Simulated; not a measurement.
# S2Te2As, PBE: a self-consistent calculation at fixed positions

Program: an electronic-structure code (development build), plane waves with its own PAW datasets. The cell is a crystal's, with a point defect. It was generated, and needn't be a real material.

## Input

Lengths are in Å, energies in eV and positions fractional. Keys for the starting density, mixing and convergence are left out.

```yaml
crystal:
  lattice:
    - [-3.243556, 6.381413, 3.16083]
    - [3.149989, -0.030611, 3.128484]
    - [3.166907, 3.176147, -0.047529]
  atoms:
    - { symbol: S, position: [0.004999, 0.993418, 0.975781] }
    - { symbol: S, position: [0.515224, 0.516794, 0.994027] }
    - { symbol: Te, position: [0.248811, 0.752808, 0.441323] }
    - { symbol: Te, position: [0.772134, 0.281139, 0.487192] }
    - { symbol: As, position: [0.167159, 0.386475, 0.23597] }
kpoints:
  mp_grid: { grid: [3, 5, 5], shift: [0.0, 0.0, 0.0] }
magnetization:
  spin_polarized: false
scf:
  occupations: { method: cold, width: 0.0178 }
  lower_state_search: "off"
hamiltonian:
  pseudopotentials: { kind: paw }
  xc: pbe
basis:
  ecutwfc: 420
```

## Result

- Free energy: -20617.0081 eV per cell, -4123.4016 eV per atom (its zero depends on the PAW datasets)
- Energy extrapolated to zero smearing: -20617.0081 eV per cell
- Valence electrons: 59
- k-points at the start of the run: 38
- Spin: not polarised

Electrons near each atom are the smooth valence density's integral over a sphere (radii in Å: S 1.32, Te 1.40, As 1.40). The spheres may overlap, only waves up to 11 Å⁻¹ are summed, and the values aren't ionic charges.

| Atom | Electrons |
|---|---|
| S 1 | 5.08 |
| S 2 | 5.04 |
| Te 3 | 14.15 |
| Te 4 | 13.78 |
| As 5 | 14.13 |

Long-wave Fourier components of the smooth valence density, as its integral over the cell times exp(-iG·r), in electrons:

| h k l | d, Å | Re | Im |
|---|---|---|---|
| 1 0 0 | 7.386 | 8.94 | -11.7 |
| 1 0 1 | 3.852 | -14.1 | -6.61 |
| 0 1 0 | 3.809 | -10.6 | -6.66 |
| 0 1 1 | 3.801 | -3.17 | 9.35 |
| 0 0 1 | 3.694 | -13.2 | -15.4 |
| 2 0 0 | 3.693 | -20.1 | -7.75 |
| 1 -1 0 | 3.668 | -12.7 | 9.93 |
| 1 1 1 | 3.621 | -11.1 | 9.71 |
| 2 0 1 | 3.191 | 15.0 | 6.00 |
| 1 -1 -1 | 3.181 | 14.6 | -1.39 |
| 1 1 0 | 3.160 | 14.7 | -0.41 |
| 1 0 -1 | 2.939 | 10.2 | 3.66 |
| 2 -1 0 | 2.931 | 8.26 | 3.20 |
| 2 1 1 | 2.887 | 2.73 | 3.69 |

This state isn't known to be the ground state.
